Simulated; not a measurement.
# Cd2Pd2, PBE with spin-orbit coupling: a self-consistent calculation at fixed positions

Program: an electronic-structure code (development build), plane waves with its own PAW datasets. The cell is a known structure type with other elements put in, at an estimated volume. It was generated, and needn't be a real material.

## Input

Lengths are in Å, energies in eV and positions fractional. Keys for the starting density, mixing and convergence are left out.

```yaml
crystal:
  lattice:
    - [4.592075, 0.0, 0.0]
    - [0.0, 4.592075, 0.0]
    - [0.0, 0.0, 3.747581]
  atoms:
    - { symbol: Cd, position: [0.0, 0.5, 0.5] }
    - { symbol: Cd, position: [0.5, 0.0, 0.5] }
    - { symbol: Pd, position: [0.0, 0.0, 0.0] }
    - { symbol: Pd, position: [0.5, 0.5, 0.0] }
kpoints:
  mp_grid: { grid: [4, 4, 5], shift: [0.5, 0.5, 0.0] }
magnetization:
  noncollinear: true
  spin_orbit: true
scf:
  occupations: { method: fermi_dirac }
hamiltonian:
  pseudopotentials: { kind: paw_fr }
  xc: pbe
basis:
  ecutwfc: 420
```

## Result

- Free energy: -30465.3582 eV per cell, -7616.3396 eV per atom (its zero depends on the PAW datasets)
- Energy extrapolated to zero smearing: -30465.3068 eV per cell
- Valence electrons: 76
- k-points at the start of the run: 9
- Spin: spinor wavefunctions, with every site's spin moment under 0.01 μB

Electrons near each atom are the smooth valence density's integral over a sphere (radii in Å: Cd 1.40, Pd 1.40). The spheres may overlap, only waves up to 11 Å⁻¹ are summed, and the values aren't ionic charges.

| Atom | Electrons |
|---|---|
| Cd 1 | 18.69 |
| Cd 2 | 18.69 |
| Pd 3 | 17.08 |
| Pd 4 | 17.08 |

Long-wave Fourier components of the smooth valence density, as its integral over the cell times exp(-iG·r), in electrons:

| h k l | d, Å | Re | Im |
|---|---|---|---|
| 0 0 1 | 3.748 | -3.48 | 0.00 |
| 1 1 0 | 3.247 | -3.55 | 0.00 |
| 1 -1 0 | 3.247 | -3.55 | 0.00 |
| 1 1 1 | 2.454 | 42.2 | 0.00 |
| 1 1 -1 | 2.454 | 42.2 | 0.00 |
| 1 -1 1 | 2.454 | 42.2 | 0.00 |
| 1 -1 -1 | 2.454 | 42.2 | 0.00 |
| 0 2 0 | 2.296 | 39.4 | 0.00 |
| 2 0 0 | 2.296 | 39.4 | 0.00 |
| 0 2 1 | 1.958 | -3.65 | 0.00 |
| 0 2 -1 | 1.958 | -3.65 | 0.00 |
| 2 0 1 | 1.958 | -3.65 | 0.00 |
| 2 0 -1 | 1.958 | -3.65 | 0.00 |
| 0 0 2 | 1.874 | 30.4 | 0.00 |

This state isn't known to be the ground state.
